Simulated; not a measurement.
# Ge3Yb3Ag3, a composed functional: a self-consistent calculation at fixed positions

Program: an electronic-structure code (development build), plane waves with its own PAW datasets. The cell is a crystal's, with a point defect. It was generated, and needn't be a real material.

## Input

Lengths are in Å, energies in eV and positions fractional. Keys for the starting density, mixing and convergence are left out.

```yaml
crystal:
  lattice:
    - [7.087493, -0.003916, -0.003053]
    - [-3.547138, 6.140147, -0.002638]
    - [-0.001792, -0.002822, 4.16036]
  atoms:
    - { symbol: Ge, position: [0.994075, 0.98122, 0.016795] }
    - { symbol: Yb, position: [0.599766, 0.99218, 0.957129] }
    - { symbol: Ge, position: [0.42436, 0.404138, 0.97561] }
    - { symbol: Yb, position: [0.998485, 0.593533, 0.985567] }
    - { symbol: Ge, position: [0.338998, 0.643456, 0.532436] }
    - { symbol: Yb, position: [0.6463, 0.312569, 0.517413] }
    - { symbol: Ag, position: [0.234018, 0.004547, 0.520339] }
    - { symbol: Ag, position: [0.754918, 0.756634, 0.542892] }
    - { symbol: Ag, position: [0.006756, 0.2616, 0.532017] }
kpoints:
  mp_grid: { grid: [3, 3, 4], shift: [0.0, 0.0, 0.5] }
magnetization:
  spin_polarized: false
scf:
  occupations: { method: fermi_dirac }
  lower_state_search: standard
hamiltonian:
  pseudopotentials: { kind: paw }
  xc: { exchange: r2scan, correlation: pbe }
basis:
  ecutwfc: 500
```

## Result

- Free energy: -77127.4620 eV per cell, -8569.7180 eV per atom (its zero depends on the PAW datasets)
- Energy extrapolated to zero smearing: -77127.3310 eV per cell
- Valence electrons: 171
- k-points at the start of the run: 18
- Spin: not polarised

Electrons near each atom are the smooth valence density's integral over a sphere (radii in Å: Ge 1.40, Yb 1.40, Ag 1.40). The spheres may overlap, only waves up to 11 Å⁻¹ are summed, and the values aren't ionic charges.

| Atom | Electrons |
|---|---|
| Ge 1 | 13.09 |
| Yb 2 | 22.16 |
| Ge 3 | 12.77 |
| Yb 4 | 22.12 |
| Ge 5 | 13.00 |
| Yb 6 | 22.36 |
| Ag 7 | 18.25 |
| Ag 8 | 18.26 |
| Ag 9 | 18.24 |

Long-wave Fourier components of the smooth valence density, as its integral over the cell times exp(-iG·r), in electrons:

| h k l | d, Å | Re | Im |
|---|---|---|---|
| 1 -1 0 | 6.141 | -5.76 | -7.63 |
| 0 1 0 | 6.138 | 6.19 | -3.11 |
| 1 0 0 | 6.135 | 5.08 | 13.3 |
| 0 0 1 | 4.160 | -14.7 | 20.9 |
| 1 -2 0 | 3.546 | 12.6 | -1.71 |
| 2 -1 0 | 3.544 | 5.49 | -6.64 |
| 1 1 0 | 3.542 | -1.28 | 9.32 |
| 0 1 -1 | 3.446 | 4.88 | 14.2 |
| 1 0 -1 | 3.446 | 9.49 | 5.44 |
| 1 -1 -1 | 3.445 | -6.40 | 6.59 |
| 1 -1 1 | 3.444 | -13.0 | 1.64 |
| 0 1 1 | 3.442 | 3.20 | 15.5 |
| 1 0 1 | 3.441 | 2.27 | -2.56 |
| 2 -2 0 | 3.071 | 0.42 | -0.56 |

This state isn't known to be the ground state.
